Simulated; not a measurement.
# CdNi6NMgC, r2SCAN: a self-consistent calculation at fixed positions

Program: an electronic-structure code (development build), plane waves with its own PAW datasets. The cell is a stack of two films. It was generated, and needn't be a real material.

## Input

Lengths are in Å, energies in eV and positions fractional. Keys for the starting density, mixing and convergence are left out.

```yaml
crystal:
  lattice:
    - [3.828705, 0.018407, -0.01824]
    - [-0.018407, -3.80864, 0.000963]
    - [-0.039906, -0.002108, 8.370151]
  atoms:
    - { symbol: Cd, position: [0.295065, 0.050493, 0.113198] }
    - { symbol: Ni, position: [0.790297, 0.562699, 0.122789], spin: 2.0 }
    - { symbol: Ni, position: [0.796013, 0.04763, 0.342877], spin: 2.0 }
    - { symbol: Ni, position: [0.278618, 0.563122, 0.342006], spin: 2.0 }
    - { symbol: "N", position: [0.773135, 0.573252, 0.3549] }
    - { symbol: Mg, position: [0.062374, 0.607634, 0.862581] }
    - { symbol: C, position: [0.535637, 0.098602, 0.617804] }
    - { symbol: Ni, position: [0.562082, 0.561623, 0.622564], spin: 2.0 }
    - { symbol: Ni, position: [0.075796, 0.08826, 0.634556], spin: 2.0 }
    - { symbol: Ni, position: [0.539948, 0.092385, 0.843493], spin: 2.0 }
kpoints:
  mp_grid: { grid: [5, 5, 2], shift: [0.0, 0.5, 0.5] }
magnetization:
  spin_polarized: true
scf:
  occupations: { method: fermi_dirac }
hamiltonian:
  pseudopotentials: { kind: paw }
  xc: r2scan
basis:
  ecutwfc: 500
```

## Result

- Free energy: -45900.6344 eV per cell, -4590.0634 eV per atom (its zero depends on the PAW datasets)
- Energy extrapolated to zero smearing: -45900.5262 eV per cell
- Valence electrons: 147
- k-points at the start of the run: 25
- Spin: collinear
- Total spin moment of the cell: about 0.1 μB

Electrons near each atom are the smooth valence density's integral over a sphere (radii in Å: Cd 1.40, Ni 1.38, N 1.02, Mg 1.40, C 1.06). The spheres may overlap, only waves up to 11 Å⁻¹ are summed, and the values aren't ionic charges. The spin moments are the program's own, from other spheres that don't overlap.

| Atom | Electrons | Spin moment, μB |
|---|---|---|
| Cd 1 | 19.03 | 0.00 |
| Ni 2 | 17.80 | 0.01 |
| Ni 3 | 18.12 | 0.03 |
| Ni 4 | 18.05 | 0.04 |
| N 5 | 5.00 | 0.01 |
| Mg 6 | 9.18 | 0.00 |
| C 7 | 4.11 | 0.00 |
| Ni 8 | 18.14 | 0.00 |
| Ni 9 | 18.14 | 0.00 |
| Ni 10 | 17.91 | 0.00 |

Long-wave Fourier components of the smooth valence density, as its integral over the cell times exp(-iG·r), in electrons:

| h k l | d, Å | Re | Im |
|---|---|---|---|
| 0 0 1 | 8.370 | -6.08 | -7.96 |
| 0 0 2 | 4.185 | -18.8 | -10.6 |
| 1 0 0 | 3.828 | -8.99 | 3.27 |
| 0 1 0 | 3.808 | 5.43 | -3.17 |
| 1 0 -1 | 3.494 | -5.03 | 6.89 |
| 1 0 1 | 3.469 | 1.07 | -11.9 |
| 0 1 1 | 3.467 | 14.7 | 9.16 |
| 0 1 -1 | 3.466 | -3.86 | -9.63 |
| 1 0 -2 | 2.838 | 4.10 | -1.01 |
| 0 1 2 | 2.817 | -4.99 | 3.79 |
| 0 1 -2 | 2.816 | -0.80 | -0.44 |
| 1 0 2 | 2.811 | -2.21 | -2.79 |
| 0 0 3 | 2.790 | 15.2 | -1.31 |
| 1 -1 0 | 2.713 | 5.49 | -8.61 |

This state isn't known to be the ground state.
